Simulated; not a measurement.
# Si4Au2Mo, a composed functional: a self-consistent calculation at fixed positions

Program: an electronic-structure code (development build), plane waves with its own PAW datasets. The cell is a known structure type with other elements put in, at an estimated volume. It was generated, and needn't be a real material.

## Input

Lengths are in Å, energies in eV and positions fractional. Keys for the starting density, mixing and convergence are left out.

```yaml
crystal:
  lattice:
    - [0.0, 0.0, 3.63476886]
    - [3.81017287, 0.0, 0.0]
    - [1.90508694, 7.73484632, -1.81738393]
  atoms:
    - { symbol: Si, position: [0.944, 0.556, 0.888] }
    - { symbol: Si, position: [0.056, 0.444, 0.112] }
    - { symbol: Si, position: [0.375, 0.625, 0.75] }
    - { symbol: Si, position: [0.625, 0.375, 0.25] }
    - { symbol: Au, position: [0.18, 0.82, 0.36] }
    - { symbol: Au, position: [0.82, 0.18, 0.64] }
    - { symbol: Mo, position: [0.5, 0.0, 0.0] }
kpoints:
  mp_grid: { grid: [5, 5, 3], shift: [0.0, 0.5, 0.5] }
magnetization:
  spin_polarized: false
scf:
  occupations: { method: cold, width: 0.0553 }
  lower_state_search: "off"
hamiltonian:
  pseudopotentials: { kind: paw }
  xc: { exchange: { rpw86: 0.24, b88: 0.76 }, correlation: pbe }
basis:
  ecutwfc: 420
```

## Result

- Free energy: -33930.6885 eV per cell, -4847.2412 eV per atom (its zero depends on the PAW datasets)
- Energy extrapolated to zero smearing: -33930.6879 eV per cell
- Valence electrons: 68
- k-points at the start of the run: 38
- Spin: not polarised

Electrons near each atom are the smooth valence density's integral over a sphere (radii in Å: Si 1.40, Au 1.40, Mo 1.40). The spheres may overlap, only waves up to 11 Å⁻¹ are summed, and the values aren't ionic charges.

| Atom | Electrons |
|---|---|
| Si 1 | 4.82 |
| Si 2 | 4.82 |
| Si 3 | 3.92 |
| Si 4 | 3.92 |
| Au 5 | 17.85 |
| Au 6 | 17.85 |
| Mo 7 | 12.72 |

Long-wave Fourier components of the smooth valence density, as its integral over the cell times exp(-iG·r), in electrons:

| h k l | d, Å | Re | Im |
|---|---|---|---|
| 0 0 1 | 7.735 | -4.63 | 0.00 |
| 0 0 2 | 3.867 | 1.40 | 0.00 |
| 0 1 0 | 3.700 | 15.0 | 0.00 |
| 0 1 1 | 3.700 | 15.0 | 0.00 |
| 1 0 0 | 3.538 | 3.11 | 0.00 |
| 1 0 -1 | 3.538 | 3.11 | 0.00 |
| 0 1 2 | 3.064 | -15.0 | 0.00 |
| 0 1 -1 | 3.064 | -15.0 | 0.00 |
| 1 0 1 | 2.971 | -27.6 | 0.00 |
| 1 0 -2 | 2.971 | -27.6 | 0.00 |
| 1 1 0 | 2.630 | 13.8 | 0.00 |
| 1 -1 -1 | 2.630 | 13.8 | 0.00 |
| 0 0 3 | 2.578 | 23.4 | 0.00 |
| 1 1 1 | 2.490 | -19.3 | 0.00 |

This state isn't known to be the ground state.
